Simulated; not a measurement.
# NbP, r2SCAN: a self-consistent calculation at fixed positions

Program: an electronic-structure code (development build), plane waves with its own PAW datasets. The cell is a known structure type with other elements put in, at an estimated volume. It was generated, and needn't be a real material.

## Input

Lengths are in Å, energies in eV and positions fractional. Keys for the starting density, mixing and convergence are left out.

```yaml
crystal:
  lattice:
    - [0.0, 2.63163435, 2.63163435]
    - [2.63163435, 0.0, 2.63163435]
    - [2.63163435, 2.63163435, 0.0]
  atoms:
    - { symbol: Nb, position: [0.0, 0.0, 0.0], spin: 2.0 }
    - { symbol: P, position: [0.5, 0.5, 0.5] }
kpoints:
  mp_grid: { grid: [6, 6, 6], shift: [0.0, 0.0, 0.0] }
magnetization:
  spin_polarized: true
scf:
  occupations: { method: fermi_dirac, width: 0.0953 }
hamiltonian:
  pseudopotentials: { kind: paw }
  xc: r2scan
basis:
  ecutwfc: 500
```

## Result

- Free energy: -5323.9919 eV per cell, -2661.9959 eV per atom (its zero depends on the PAW datasets)
- Energy extrapolated to zero smearing: -5323.9616 eV per cell
- Valence electrons: 18
- k-points at the start of the run: 16
- Spin: collinear
- Total spin moment of the cell: about 0.3 μB

Electrons near each atom are the smooth valence density's integral over a sphere (radii in Å: Nb 1.40, P 1.39). The spheres may overlap, only waves up to 11 Å⁻¹ are summed, and the values aren't ionic charges. The spin moments are the program's own, from other spheres that don't overlap.

| Atom | Electrons | Spin moment, μB |
|---|---|---|
| Nb 1 | 11.20 | 0.25 |
| P 2 | 4.82 | -0.01 |

Long-wave Fourier components of the smooth valence density, as its integral over the cell times exp(-iG·r), in electrons:

| h k l | d, Å | Re | Im |
|---|---|---|---|
| 0 0 1 | 3.039 | 4.96 | 0.00 |
| 0 1 0 | 3.039 | 4.96 | 0.00 |
| 1 0 0 | 3.039 | 4.96 | 0.00 |
| 1 1 1 | 3.039 | 4.96 | 0.00 |
| 0 1 1 | 2.632 | 6.98 | 0.00 |
| 1 0 1 | 2.632 | 6.98 | 0.00 |
| 1 1 0 | 2.632 | 6.98 | 0.00 |
| 0 1 -1 | 1.861 | 3.31 | 0.00 |
| 1 0 -1 | 1.861 | 3.31 | 0.00 |
| 1 1 2 | 1.861 | 3.31 | 0.00 |
| 1 -1 0 | 1.861 | 3.31 | 0.00 |
| 1 2 1 | 1.861 | 3.31 | 0.00 |
| 2 1 1 | 1.861 | 3.31 | 0.00 |
| 0 1 2 | 1.587 | 2.35 | 0.00 |

This state isn't known to be the ground state.
